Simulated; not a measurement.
# Ge2Au2Y2, a composed functional: a self-consistent calculation at fixed positions

Program: an electronic-structure code (development build), plane waves with its own PAW datasets. The cell matches entry 1510171 of the Crystallography Open Database, at 0.984 times its volume per atom.

## Input

Lengths are in Å, energies in eV and positions fractional. Keys for the starting density, mixing and convergence are left out.

```yaml
crystal:
  lattice:
    - [2.19281, 3.798057, 0.0]
    - [-2.19281, 3.798057, 0.0]
    - [0.0, 0.0, 7.268196]
  atoms:
    - { symbol: Ge, position: [0.3333, 0.3334, 0.825] }
    - { symbol: Ge, position: [0.6666, 0.6667, 0.325] }
    - { symbol: Au, position: [0.3333, 0.3334, 0.25] }
    - { symbol: Au, position: [0.6666, 0.6667, 0.75] }
    - { symbol: "Y", position: [0.0, 0.0, 0.0341] }
    - { symbol: "Y", position: [0.0, 0.0, 0.5341] }
kpoints:
  mp_grid: { grid: [5, 5, 3], shift: [0.0, 0.0, 0.0] }
magnetization:
  spin_polarized: false
scf:
  occupations: { method: fermi_dirac, width: 0.0243 }
  lower_state_search: "off"
hamiltonian:
  pseudopotentials: { kind: paw }
  xc: { exchange: r2scan, correlation: pbesol }
basis:
  ecutwfc: 500
```

## Result

- Free energy: -42709.8506 eV per cell, -7118.3084 eV per atom (its zero depends on the PAW datasets)
- Energy extrapolated to zero smearing: -42709.8492 eV per cell
- Valence electrons: 88
- k-points at the start of the run: 24
- Spin: not polarised

Electrons near each atom are the smooth valence density's integral over a sphere (radii in Å: Ge 1.40, Au 1.40, Y 1.40). The spheres may overlap, only waves up to 11 Å⁻¹ are summed, and the values aren't ionic charges.

| Atom | Electrons |
|---|---|
| Ge 1 | 13.23 |
| Ge 2 | 13.23 |
| Au 3 | 18.13 |
| Au 4 | 18.13 |
| Y 5 | 8.86 |
| Y 6 | 8.86 |

Long-wave Fourier components of the smooth valence density, as its integral over the cell times exp(-iG·r), in electrons:

| h k l | d, Å | Re | Im |
|---|---|---|---|
| 0 1 0 | 3.798 | -11.8 | 0.01 |
| 1 0 0 | 3.798 | -11.8 | -0.01 |
| 1 1 0 | 3.798 | -11.7 | 0.00 |
| 0 0 2 | 3.634 | -28.1 | 12.1 |
| 0 1 1 | 3.366 | -6.37 | -8.21 |
| 0 1 -1 | 3.366 | 6.37 | -8.21 |
| 1 0 1 | 3.366 | -6.37 | -8.21 |
| 1 0 -1 | 3.366 | 6.37 | -8.21 |
| 1 1 1 | 3.366 | 6.37 | 8.21 |
| 1 1 -1 | 3.366 | -6.37 | 8.21 |
| 0 1 2 | 2.626 | 23.5 | -10.9 |
| 0 1 -2 | 2.626 | 23.5 | 10.9 |
| 1 0 2 | 2.626 | 23.5 | -10.9 |
| 1 0 -2 | 2.626 | 23.5 | 10.9 |

This state isn't known to be the ground state.
